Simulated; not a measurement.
# TlLa, PBEsol: a self-consistent calculation at fixed positions

Program: an electronic-structure code (development build), plane waves with its own PAW datasets. The cell is disordered. It was generated, and needn't be a real material.

## Input

Lengths are in Å, energies in eV and positions fractional. Keys for the starting density, mixing and convergence are left out.

```yaml
crystal:
  lattice:
    - [3.860819, 0.176654, 0.050132]
    - [-0.345415, 3.445843, 0.301963]
    - [-0.892043, 0.260346, 5.018306]
  atoms:
    - { symbol: Tl, position: [0.607628, 0.596061, 0.452834] }
    - { symbol: La, position: [0.225007, 0.17312, 0.943798] }
kpoints:
  mp_grid: { grid: [5, 5, 4], shift: [0.5, 0.5, 0.0] }
magnetization:
  spin_polarized: false
scf:
  occupations: { method: cold, width: 0.226 }
  lower_state_search: "off"
hamiltonian:
  pseudopotentials: { kind: paw }
  xc: pbesol
basis:
  ecutwfc: 420
```

## Result

- Free energy: -17457.3095 eV per cell, -8728.6548 eV per atom (its zero depends on the PAW datasets)
- Energy extrapolated to zero smearing: -17457.3098 eV per cell
- Valence electrons: 24
- k-points at the start of the run: 51
- Spin: not polarised

Electrons near each atom are the smooth valence density's integral over a sphere (radii in Å: Tl 1.40, La 1.40). The spheres may overlap, only waves up to 11 Å⁻¹ are summed, and the values aren't ionic charges.

| Atom | Electrons |
|---|---|
| Tl 1 | 11.34 |
| La 2 | 8.23 |

Long-wave Fourier components of the smooth valence density, as its integral over the cell times exp(-iG·r), in electrons:

| h k l | d, Å | Re | Im |
|---|---|---|---|
| 0 0 1 | 4.984 | -2.86 | -0.45 |
| 1 0 0 | 3.814 | -5.88 | -0.12 |
| 0 1 0 | 3.434 | -4.31 | 0.24 |
| 1 0 -1 | 3.282 | 3.37 | -10.7 |
| 0 1 1 | 3.044 | 9.67 | -4.79 |
| 1 0 1 | 2.827 | 7.62 | -5.49 |
| 0 1 -1 | 2.651 | 4.03 | -7.70 |
| 1 -1 0 | 2.590 | 8.55 | -1.36 |
| 1 -1 -1 | 2.531 | -2.99 | 0.22 |
| 1 1 0 | 2.516 | -0.61 | -6.97 |
| 0 0 2 | 2.492 | 6.55 | 4.81 |
| 1 1 1 | 2.252 | -3.75 | 2.04 |
| 1 0 -2 | 2.250 | -2.49 | 2.50 |
| 1 1 -1 | 2.240 | -2.00 | 4.00 |

This state isn't known to be the ground state.
